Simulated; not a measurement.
# EuGeS4Li2, PBE: a self-consistent calculation at fixed positions

Program: an electronic-structure code (development build), plane waves with its own PAW datasets. The cell is a known structure type with other elements put in, at an estimated volume. It was generated, and needn't be a real material.

## Input

Lengths are in Å, energies in eV and positions fractional. Keys for the starting density, mixing and convergence are left out.

```yaml
crystal:
  lattice:
    - [-3.25130123, 3.25130123, 3.82324847]
    - [3.25130123, -3.25130123, 3.82324847]
    - [3.25130123, 3.25130123, -3.82324847]
  atoms:
    - { symbol: Eu, position: [0.0, 0.0, 0.0] }
    - { symbol: Ge, position: [0.5, 0.5, 0.0] }
    - { symbol: S, position: [0.46722, 0.46722, 0.60724] }
    - { symbol: S, position: [0.53278, 0.14002, 0.0] }
    - { symbol: S, position: [0.85998, 0.85998, 0.39276] }
    - { symbol: S, position: [0.14002, 0.53278, 0.0] }
    - { symbol: Li, position: [0.75, 0.25, 0.5] }
    - { symbol: Li, position: [0.25, 0.75, 0.5] }
kpoints:
  mp_grid: { grid: [4, 4, 4], shift: [0.5, 0.5, 0.5] }
magnetization:
  spin_polarized: true
scf:
  occupations: { method: gaussian, width: 0.0616 }
hamiltonian:
  pseudopotentials: { kind: paw }
  xc: pbe
basis:
  ecutwfc: 420
```

## Result

- Free energy: -17088.9370 eV per cell, -2136.1171 eV per atom (its zero depends on the PAW datasets)
- Energy extrapolated to zero smearing: -17088.9370 eV per cell
- Valence electrons: 61
- k-points at the start of the run: 11
- Spin: collinear
- Total spin moment of the cell: about 7.0 μB

Electrons near each atom are the smooth valence density's integral over a sphere (radii in Å: Eu 1.40, Ge 1.40, S 1.32, Li 1.40). The spheres may overlap, only waves up to 11 Å⁻¹ are summed, and the values aren't ionic charges. The spin moments are the program's own, from other spheres that don't overlap.

| Atom | Electrons | Spin moment, μB |
|---|---|---|
| Eu 1 | 14.76 | 6.82 |
| Ge 2 | 13.49 | 0.01 |
| S 3 | 5.44 | -0.01 |
| S 4 | 5.44 | -0.01 |
| S 5 | 5.44 | -0.01 |
| S 6 | 5.44 | -0.01 |
| Li 7 | 2.88 | 0.00 |
| Li 8 | 2.88 | 0.00 |

Long-wave Fourier components of the smooth valence density, as its integral over the cell times exp(-iG·r), in electrons:

| h k l | d, Å | Re | Im |
|---|---|---|---|
| 0 1 0 | 4.954 | -1.58 | 0.00 |
| 0 1 -1 | 4.954 | -1.58 | 0.00 |
| 1 0 0 | 4.954 | -1.58 | 0.00 |
| 1 0 -1 | 4.954 | -1.58 | 0.00 |
| 0 0 1 | 4.598 | 21.7 | 0.00 |
| 1 -1 0 | 4.598 | 21.7 | 0.00 |
| 1 1 -1 | 3.823 | 11.3 | 0.00 |
| 1 -1 1 | 3.251 | 14.8 | 0.00 |
| 1 -1 -1 | 3.251 | 14.8 | 0.00 |
| 0 2 -1 | 2.940 | 22.3 | -8.18 |
| 1 1 0 | 2.940 | 22.3 | 8.18 |
| 1 1 -2 | 2.940 | 22.3 | 8.18 |
| 2 0 -1 | 2.940 | 22.3 | -8.18 |
| 0 1 1 | 2.718 | 1.09 | -4.56 |

This state isn't known to be the ground state.
